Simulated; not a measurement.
# Fe2V3TaO8, r2SCAN: a self-consistent calculation at fixed positions

Program: an electronic-structure code (development build), plane waves with its own PAW datasets. The cell is a crystal's, with a point defect. It was generated, and needn't be a real material.

## Input

Lengths are in Å, energies in eV and positions fractional. Keys for the starting density, mixing and convergence are left out.

```yaml
crystal:
  lattice:
    - [-0.069547, 4.287201, 4.247084]
    - [4.333229, -0.132508, 4.310045]
    - [4.227574, 4.244507, -0.026854]
  atoms:
    - { symbol: Fe, position: [0.993893, 0.985617, 0.999492], spin: 4.0 }
    - { symbol: Fe, position: [0.255933, 0.235772, 0.268417], spin: 4.0 }
    - { symbol: V, position: [0.661119, 0.610084, 0.614567], spin: 2.0 }
    - { symbol: Ta, position: [0.125093, 0.613548, 0.628555], spin: 0.0 }
    - { symbol: V, position: [0.594332, 0.665413, 0.101079], spin: 2.0 }
    - { symbol: V, position: [0.612949, 0.140591, 0.64446], spin: 2.0 }
    - { symbol: O, position: [0.417479, 0.361775, 0.38121], spin: 0.0 }
    - { symbol: O, position: [0.385854, 0.886751, 0.862004], spin: 0.0 }
    - { symbol: O, position: [0.408582, 0.388665, 0.820661], spin: 0.0 }
    - { symbol: O, position: [0.871568, 0.411096, 0.857554], spin: 0.0 }
    - { symbol: O, position: [0.854571, 0.383003, 0.355547], spin: 0.0 }
    - { symbol: O, position: [0.877748, 0.840528, 0.872817], spin: 0.0 }
    - { symbol: O, position: [0.377367, 0.849012, 0.384209], spin: 0.0 }
    - { symbol: O, position: [0.86914, 0.863802, 0.383549], spin: 0.0 }
kpoints:
  mp_grid: { grid: [4, 4, 4], shift: [0.5, 0.5, 0.5] }
magnetization:
  spin_polarized: true
scf:
  occupations: { method: fermi_dirac }
hamiltonian:
  pseudopotentials: { kind: paw }
  xc: r2scan
total_charge: -2
basis:
  ecutwfc: 500
```

## Result

- Free energy: -32199.5854 eV per cell, -2299.9704 eV per atom (its zero depends on the PAW datasets)
- Energy extrapolated to zero smearing: -32199.5017 eV per cell
- Valence electrons: 134
- k-points at the start of the run: 32
- Spin: collinear
- Total spin moment of the cell: about 4.0 μB

Electrons near each atom are the smooth valence density's integral over a sphere (radii in Å: Fe 1.40, V 1.40, Ta 1.40, O 0.95). The spheres may overlap, only waves up to 11 Å⁻¹ are summed, and the values aren't ionic charges. The spin moments are the program's own, from other spheres that don't overlap.

| Atom | Electrons | Spin moment, μB |
|---|---|---|
| Fe 1 | 16.01 | 2.93 |
| Fe 2 | 15.70 | 2.97 |
| V 3 | 12.80 | 1.86 |
| Ta 4 | 11.76 | -0.28 |
| V 5 | 12.85 | -1.82 |
| V 6 | 12.93 | -1.75 |
| O 7 | 5.82 | 0.04 |
| O 8 | 5.82 | 0.02 |
| O 9 | 5.88 | 0.01 |
| O 10 | 5.86 | 0.04 |
| O 11 | 5.76 | 0.06 |
| O 12 | 5.88 | 0.03 |
| O 13 | 5.83 | 0.03 |
| O 14 | 5.82 | 0.07 |

Long-wave Fourier components of the smooth valence density, as its integral over the cell times exp(-iG·r), in electrons:

| h k l | d, Å | Re | Im |
|---|---|---|---|
| 0 1 0 | 5.095 | -1.91 | 4.20 |
| 1 0 0 | 4.997 | -5.24 | 5.04 |
| 0 0 1 | 4.933 | -2.97 | 4.41 |
| 1 1 1 | 4.892 | -2.58 | -2.56 |
| 1 0 1 | 4.329 | -1.93 | 0.58 |
| 0 1 1 | 4.312 | 4.82 | 2.81 |
| 1 1 0 | 4.291 | -2.25 | -0.54 |
| 1 -1 0 | 3.119 | 23.5 | -6.70 |
| 0 1 -1 | 3.079 | 22.2 | 9.24 |
| 1 2 1 | 3.054 | 21.8 | 3.56 |
| 1 0 -1 | 3.030 | 24.7 | 1.31 |
| 2 1 1 | 3.017 | 25.3 | 4.73 |
| 1 1 2 | 2.995 | 20.9 | -4.28 |
| 1 -1 1 | 2.654 | 20.8 | -14.7 |

This state isn't known to be the ground state.
